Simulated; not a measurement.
# O2La2S, a composed functional: a self-consistent calculation at fixed positions

Program: an electronic-structure code (development build), plane waves with its own PAW datasets. The cell is strained, with displaced atoms. It was generated, and needn't be a real material.

## Input

Lengths are in Å, energies in eV and positions fractional. Keys for the starting density, mixing and convergence are left out.

```yaml
crystal:
  lattice:
    - [3.957704, -0.07318, -0.125572]
    - [-2.042228, 3.451652, 0.106403]
    - [-0.215199, 0.086313, 6.697731]
  atoms:
    - { symbol: O, position: [0.643116, 0.311257, 0.612417] }
    - { symbol: O, position: [0.379298, 0.642332, 0.390114] }
    - { symbol: La, position: [0.678595, 0.33272, 0.257342] }
    - { symbol: La, position: [0.376262, 0.703882, 0.72602] }
    - { symbol: S, position: [0.009192, 0.010147, 0.003839] }
kpoints:
  mp_grid: { grid: [3, 3, 2], shift: [0, 0, 0] }
magnetization:
  spin_polarized: false
scf:
  occupations: { method: fermi_dirac }
hamiltonian:
  pseudopotentials: { kind: paw }
  xc: { preset: r2scan0, exx: 0.058 }
basis:
  ecutwfc: 500
```

## Result

The hybrid ran on the mesh above. Its free energy and density were then corrected to a 5×5×3 mesh, by adding the change that an r2SCAN run showed between the two meshes.

- Free energy: -14583.0017 eV per cell, -2916.6003 eV per atom (its zero depends on the PAW datasets)
- Valence electrons: 40
- k-points at the start of the run: 10
- Spin: not polarised

Electrons near each atom are the smooth valence density's integral over a sphere (radii in Å: O 0.95, La 1.40, S 1.32). The spheres may overlap, only waves up to 11 Å⁻¹ are summed, and the values aren't ionic charges.

| Atom | Electrons |
|---|---|
| O 1 | 5.75 |
| O 2 | 5.74 |
| La 3 | 8.28 |
| La 4 | 8.36 |
| S 5 | 5.59 |

Long-wave Fourier components of the smooth valence density, as the integral over the cell of the density times exp(-iG·r), in electrons:

| h k l | d, Å | Re | Im |
|---|---|---|---|
| 0 0 1 | 6.686 | -5.38 | -0.14 |
| 1 -1 0 | 3.473 | -4.76 | 0.99 |
| 0 1 0 | 3.413 | -5.55 | -0.50 |
| 1 0 0 | 3.367 | -8.98 | 1.23 |
| 0 0 2 | 3.343 | -4.44 | -1.17 |
| 1 -1 -1 | 3.171 | 7.34 | 0.00 |
| 0 1 1 | 3.069 | 4.26 | 1.42 |
| 1 0 -1 | 3.059 | 5.96 | 0.75 |
| 0 1 -1 | 3.010 | 8.89 | -1.61 |
| 1 -1 1 | 3.000 | 3.85 | -1.76 |
| 1 0 1 | 2.958 | 9.88 | -1.08 |
| 1 -1 -2 | 2.494 | 10.7 | -1.63 |
| 1 0 -2 | 2.424 | -1.13 | -0.68 |
| 0 1 2 | 2.417 | -2.57 | -1.16 |

This state isn't known to be the ground state.
